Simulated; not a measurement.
# C4Mo8, r2SCAN: a self-consistent calculation at fixed positions

Program: an electronic-structure code (development build), plane waves with its own PAW datasets. The cell is a known structure type with other elements put in, at an estimated volume. It was generated, and needn't be a real material.

## Input

Lengths are in Å, energies in eV and positions fractional. Keys for the starting density, mixing and convergence are left out.

```yaml
crystal:
  lattice:
    - [9.33466009, 0.0, 0.0]
    - [0.0, 5.15079842, 0.0]
    - [0.0, 0.0, 2.73252664]
  atoms:
    - { symbol: C, position: [0.11, 0.395, 0.25] }
    - { symbol: C, position: [0.89, 0.605, 0.75] }
    - { symbol: C, position: [0.61, 0.105, 0.75] }
    - { symbol: C, position: [0.39, 0.895, 0.25] }
    - { symbol: Mo, position: [0.0655, 0.8295, 0.25] }
    - { symbol: Mo, position: [0.9345, 0.1705, 0.75] }
    - { symbol: Mo, position: [0.5655, 0.6705, 0.75] }
    - { symbol: Mo, position: [0.4345, 0.3295, 0.25] }
    - { symbol: Mo, position: [0.715, 0.352, 0.25] }
    - { symbol: Mo, position: [0.285, 0.648, 0.75] }
    - { symbol: Mo, position: [0.215, 0.148, 0.75] }
    - { symbol: Mo, position: [0.785, 0.852, 0.25] }
kpoints:
  mp_grid: { grid: [2, 4, 7], shift: [0.0, 0.5, 0.5] }
magnetization:
  spin_polarized: false
scf:
  occupations: { method: fermi_dirac }
  lower_state_search: "off"
hamiltonian:
  pseudopotentials: { kind: paw }
  xc: r2scan
basis:
  ecutwfc: 500
```

## Result

- Free energy: -40736.0246 eV per cell, -3394.6687 eV per atom (its zero depends on the PAW datasets)
- Energy extrapolated to zero smearing: -40735.8957 eV per cell
- Valence electrons: 128
- k-points at the start of the run: 16
- Spin: not polarised

Electrons near each atom are the smooth valence density's integral over a sphere (radii in Å: C 1.06, Mo 1.40). The spheres may overlap, only waves up to 11 Å⁻¹ are summed, and the values aren't ionic charges.

| Atom | Electrons |
|---|---|
| C 1 | 3.85 |
| C 2 | 3.85 |
| C 3 | 3.85 |
| C 4 | 3.85 |
| Mo 5 | 13.44 |
| Mo 6 | 13.44 |
| Mo 7 | 13.44 |
| Mo 8 | 13.44 |
| Mo 9 | 13.60 |
| Mo 10 | 13.60 |
| Mo 11 | 13.60 |
| Mo 12 | 13.60 |

Long-wave Fourier components of the smooth valence density, as its integral over the cell times exp(-iG·r), in electrons:

| h k l | d, Å | Re | Im |
|---|---|---|---|
| 2 0 0 | 4.667 | -7.27 | 0.00 |
| 1 1 0 | 4.510 | 16.5 | 0.00 |
| 1 -1 0 | 4.510 | 16.5 | 0.00 |
| 2 1 0 | 3.459 | 4.20 | 0.00 |
| 2 -1 0 | 3.459 | -4.20 | 0.00 |
| 3 1 0 | 2.663 | -2.74 | 0.00 |
| 3 -1 0 | 2.663 | -2.74 | 0.00 |
| 1 0 1 | 2.623 | 10.4 | 0.00 |
| 1 0 -1 | 2.623 | -10.4 | 0.00 |
| 0 2 0 | 2.575 | -19.5 | 0.00 |
| 1 2 0 | 2.483 | -10.1 | 0.00 |
| 1 -2 0 | 2.483 | 10.1 | 0.00 |
| 1 1 1 | 2.337 | 19.1 | 0.00 |
| 1 1 -1 | 2.337 | -19.1 | 0.00 |

This state isn't known to be the ground state.
